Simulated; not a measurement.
# NiZn, a composed functional: a self-consistent calculation at fixed positions

Program: an electronic-structure code (development build), plane waves with its own PAW datasets. The cell is a crystal's, with a point defect. It was generated, and needn't be a real material.

## Input

Lengths are in Å, energies in eV and positions fractional. Keys for the starting density, mixing and convergence are left out.

```yaml
crystal:
  lattice:
    - [2.890571, 0.077366, 0.032208]
    - [0.077366, 3.154, -0.037485]
    - [0.032208, -0.037485, 3.111023]
  atoms:
    - { symbol: Ni, position: [0.003567, 0.981486, 0.016469], spin: 2.0 }
    - { symbol: Zn, position: [0.514906, 0.508654, 0.497323] }
kpoints:
  mp_grid: { grid: [6, 6, 6], shift: [0, 0, 0] }
magnetization:
  spin_polarized: true
scf:
  occupations: { method: fermi_dirac }
hamiltonian:
  pseudopotentials: { kind: paw }
  xc: { exchange: pbesol, correlation: pbesol, exx: { coeff: 0.309 } }
basis:
  ecutwfc: 420
```

## Result

- Free energy: -9109.5619 eV per cell, -4554.7810 eV per atom (its zero depends on the PAW datasets)
- Energy extrapolated to zero smearing: -9109.5603 eV per cell
- Valence electrons: 30
- k-points at the start of the run: 112
- Spin: collinear
- Total spin moment of the cell: about 1.0 μB

Electrons near each atom are the smooth valence density's integral over a sphere (radii in Å: Ni 1.38, Zn 1.40). The spheres may overlap, only waves up to 11 Å⁻¹ are summed, and the values aren't ionic charges. The spin moments are the program's own, from other spheres that don't overlap.

| Atom | Electrons | Spin moment, μB |
|---|---|---|
| Ni 1 | 17.44 | 0.99 |
| Zn 2 | 11.36 | -0.01 |

Long-wave Fourier components of the smooth valence density, as its integral over the cell times exp(-iG·r), in electrons:

| h k l | d, Å | Re | Im |
|---|---|---|---|
| 0 1 0 | 3.150 | 5.20 | 2.11 |
| 0 0 1 | 3.110 | 5.14 | -1.58 |
| 1 0 0 | 2.887 | 5.05 | 0.48 |
| 0 1 -1 | 2.241 | 18.2 | 2.01 |
| 0 1 1 | 2.186 | 18.2 | -0.11 |
| 1 1 0 | 2.185 | 18.0 | 0.04 |
| 1 0 1 | 2.140 | 17.7 | -1.90 |
| 1 0 -1 | 2.093 | 17.4 | 0.14 |
| 1 -1 0 | 2.076 | 17.3 | -1.76 |
| 1 1 -1 | 1.788 | 3.61 | 2.83 |
| 1 1 1 | 1.788 | 3.78 | 0.67 |
| 1 -1 1 | 1.753 | 3.38 | -2.12 |
| 1 -1 -1 | 1.701 | 3.52 | -0.01 |
| 0 2 0 | 1.575 | 13.4 | 1.39 |

This state isn't known to be the ground state.
